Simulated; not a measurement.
# TaFO4, PBE: a self-consistent calculation at fixed positions

Program: an electronic-structure code (development build), plane waves with its own PAW datasets. The cell is a known structure type with other elements put in, at an estimated volume. It was generated, and needn't be a real material.

## Input

Lengths are in Å, energies in eV and positions fractional. Keys for the starting density, mixing and convergence are left out.

```yaml
crystal:
  lattice:
    - [0.0, 3.301575, 3.301575]
    - [3.301575, 0.0, 3.301575]
    - [3.301575, 3.301575, 0.0]
  atoms:
    - { symbol: Ta, position: [0.5, 0.5, 0.5] }
    - { symbol: F, position: [0.0, 0.0, 0.0] }
    - { symbol: O, position: [0.127, 0.127, 0.127] }
    - { symbol: O, position: [0.619, 0.127, 0.127] }
    - { symbol: O, position: [0.127, 0.127, 0.619] }
    - { symbol: O, position: [0.127, 0.619, 0.127] }
kpoints:
  mp_grid: { grid: [5, 5, 5], shift: [0.0, 0.0, 0.0] }
magnetization:
  spin_polarized: false
scf:
  occupations: { method: fermi_dirac, width: 0.0805 }
  lower_state_search: "off"
hamiltonian:
  pseudopotentials: { kind: paw }
  xc: pbe
basis:
  ecutwfc: 420
```

## Result

- Free energy: -12984.5912 eV per cell, -2164.0985 eV per atom (its zero depends on the PAW datasets)
- Energy extrapolated to zero smearing: -12984.5242 eV per cell
- Valence electrons: 44
- k-points at the start of the run: 10
- Spin: not polarised

Electrons near each atom are the smooth valence density's integral over a sphere (radii in Å: Ta 1.40, F 0.96, O 0.95). The spheres may overlap, only waves up to 11 Å⁻¹ are summed, and the values aren't ionic charges.

| Atom | Electrons |
|---|---|
| Ta 1 | 10.38 |
| F 2 | 7.18 |
| O 3 | 5.57 |
| O 4 | 5.57 |
| O 5 | 5.57 |
| O 6 | 5.57 |

Long-wave Fourier components of the smooth valence density, as its integral over the cell times exp(-iG·r), in electrons:

| h k l | d, Å | Re | Im |
|---|---|---|---|
| 1 1 1 | 3.812 | 4.26 | 7.26 |
| 0 0 1 | 3.812 | 4.26 | -7.26 |
| 0 1 0 | 3.812 | 4.26 | -7.26 |
| 1 0 0 | 3.812 | 4.26 | -7.26 |
| 0 1 1 | 3.302 | 11.8 | 0.00 |
| 1 0 1 | 3.302 | 11.8 | 0.00 |
| 1 1 0 | 3.302 | 11.8 | 0.00 |
| 0 1 -1 | 2.335 | 8.64 | 0.00 |
| 1 0 -1 | 2.335 | 8.64 | 0.00 |
| 1 1 2 | 2.335 | 8.64 | 0.00 |
| 1 2 1 | 2.335 | 8.64 | 0.00 |
| 1 -1 0 | 2.335 | 8.64 | 0.00 |
| 2 1 1 | 2.335 | 8.64 | 0.00 |
| 1 2 2 | 1.991 | -4.02 | 4.24 |

This state isn't known to be the ground state.
